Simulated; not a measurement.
# Y2S2Hg, PBE: a self-consistent calculation at fixed positions

Program: an electronic-structure code (development build), plane waves with its own PAW datasets. The cell is a known structure type with other elements put in, at an estimated volume. It was generated, and needn't be a real material.

## Input

Lengths are in Å, energies in eV and positions fractional. Keys for the starting density, mixing and convergence are left out.

```yaml
crystal:
  lattice:
    - [0.0, 3.838332, 0.0]
    - [3.838332, 0.0, 0.0]
    - [1.919166, 1.919166, -7.474647]
  atoms:
    - { symbol: "Y", position: [0.325, 0.325, 0.35] }
    - { symbol: "Y", position: [0.675, 0.675, 0.65] }
    - { symbol: S, position: [0.147, 0.147, 0.706] }
    - { symbol: S, position: [0.853, 0.853, 0.294] }
    - { symbol: Hg, position: [0.0, 0.0, 0.0] }
kpoints:
  mp_grid: { grid: [5, 5, 3], shift: [0.5, 0.5, 0.5] }
magnetization:
  spin_polarized: false
scf:
  occupations: { method: cold, width: 0.0215 }
  lower_state_search: "off"
hamiltonian:
  pseudopotentials: { kind: paw }
  xc: pbe
basis:
  ecutwfc: 420
```

## Result

- Free energy: -23318.8673 eV per cell, -4663.7735 eV per atom (its zero depends on the PAW datasets)
- Energy extrapolated to zero smearing: -23318.8669 eV per cell
- Valence electrons: 54
- k-points at the start of the run: 24
- Spin: not polarised

Electrons near each atom are the smooth valence density's integral over a sphere (radii in Å: Y 1.40, S 1.32, Hg 1.40). The spheres may overlap, only waves up to 11 Å⁻¹ are summed, and the values aren't ionic charges.

| Atom | Electrons |
|---|---|
| Y 1 | 9.03 |
| Y 2 | 9.03 |
| S 3 | 5.76 |
| S 4 | 5.76 |
| Hg 5 | 18.95 |

Long-wave Fourier components of the smooth valence density, as its integral over the cell times exp(-iG·r), in electrons:

| h k l | d, Å | Re | Im |
|---|---|---|---|
| 0 0 1 | 7.475 | 4.28 | 0.00 |
| 0 0 2 | 3.737 | 4.74 | 0.00 |
| 0 1 0 | 3.718 | 12.8 | 0.00 |
| 1 0 0 | 3.718 | 12.8 | 0.00 |
| 0 1 1 | 3.718 | 12.8 | 0.00 |
| 1 0 1 | 3.718 | 12.8 | 0.00 |
| 0 1 2 | 3.041 | 18.1 | 0.00 |
| 0 1 -1 | 3.041 | 18.1 | 0.00 |
| 1 0 2 | 3.041 | 18.1 | 0.00 |
| 1 0 -1 | 3.041 | 18.1 | 0.00 |
| 1 1 1 | 2.714 | 25.0 | 0.00 |
| 1 -1 0 | 2.714 | 25.0 | 0.00 |
| 1 1 0 | 2.551 | 4.59 | 0.00 |
| 1 1 2 | 2.551 | 4.61 | 0.00 |

This state isn't known to be the ground state.
